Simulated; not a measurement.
# CoAs2, a composed functional: a self-consistent calculation at fixed positions

Program: an electronic-structure code (development build), plane waves with its own PAW datasets. The cell is a known structure type with other elements put in, then strained and with its atoms displaced. It was generated, and needn't be a real material.

## Input

Lengths are in Å, energies in eV and positions fractional. Keys for the starting density, mixing and convergence are left out.

```yaml
crystal:
  lattice:
    - [1.597021, 2.911419, -0.071954]
    - [-1.722467, 2.983845, 0.040814]
    - [-0.187539, -0.029899, 5.583386]
  atoms:
    - { symbol: Co, position: [0.010387, 0.001565, 0.019472] }
    - { symbol: As, position: [0.293105, 0.314215, 0.259998] }
    - { symbol: As, position: [0.633509, 0.724492, 0.754991] }
kpoints:
  mp_grid: { grid: [6, 6, 3], shift: [0.0, 0.5, 0.5] }
magnetization:
  spin_polarized: false
scf:
  occupations: { method: cold, width: 0.0268 }
  lower_state_search: "off"
hamiltonian:
  pseudopotentials: { kind: paw }
  xc: { exchange: { slater: 0.27, pbe: 0.73 }, correlation: lyp }
basis:
  ecutwfc: 420
```

## Result

- Free energy: -14748.8846 eV per cell, -4916.2949 eV per atom (its zero depends on the PAW datasets)
- Energy extrapolated to zero smearing: -14748.8846 eV per cell
- Valence electrons: 47
- k-points at the start of the run: 54
- Spin: not polarised

Electrons near each atom are the smooth valence density's integral over a sphere (radii in Å: Co 1.39, As 1.40). The spheres may overlap, only waves up to 11 Å⁻¹ are summed, and the values aren't ionic charges.

| Atom | Electrons |
|---|---|
| Co 1 | 17.10 |
| As 2 | 14.07 |
| As 3 | 13.94 |

Long-wave Fourier components of the smooth valence density, as its integral over the cell times exp(-iG·r), in electrons:

| h k l | d, Å | Re | Im |
|---|---|---|---|
| 0 0 1 | 5.574 | 14.9 | -1.87 |
| 1 1 0 | 2.945 | -1.44 | -2.48 |
| 0 1 0 | 2.942 | 7.06 | 0.55 |
| 1 0 0 | 2.834 | 3.22 | -2.95 |
| 0 0 2 | 2.787 | -7.13 | -1.17 |
| 0 1 1 | 2.662 | -5.65 | 1.39 |
| 1 1 -1 | 2.618 | -0.80 | -1.43 |
| 1 0 -1 | 2.595 | 27.0 | 5.02 |
| 1 1 1 | 2.590 | 24.2 | -1.50 |
| 0 1 -1 | 2.546 | 28.5 | 0.01 |
| 1 0 1 | 2.463 | -3.81 | -4.88 |
| 0 1 2 | 2.080 | 14.0 | -3.46 |
| 1 0 -2 | 2.054 | 15.8 | 3.89 |
| 1 1 -2 | 2.037 | 20.0 | 3.76 |

This state isn't known to be the ground state.
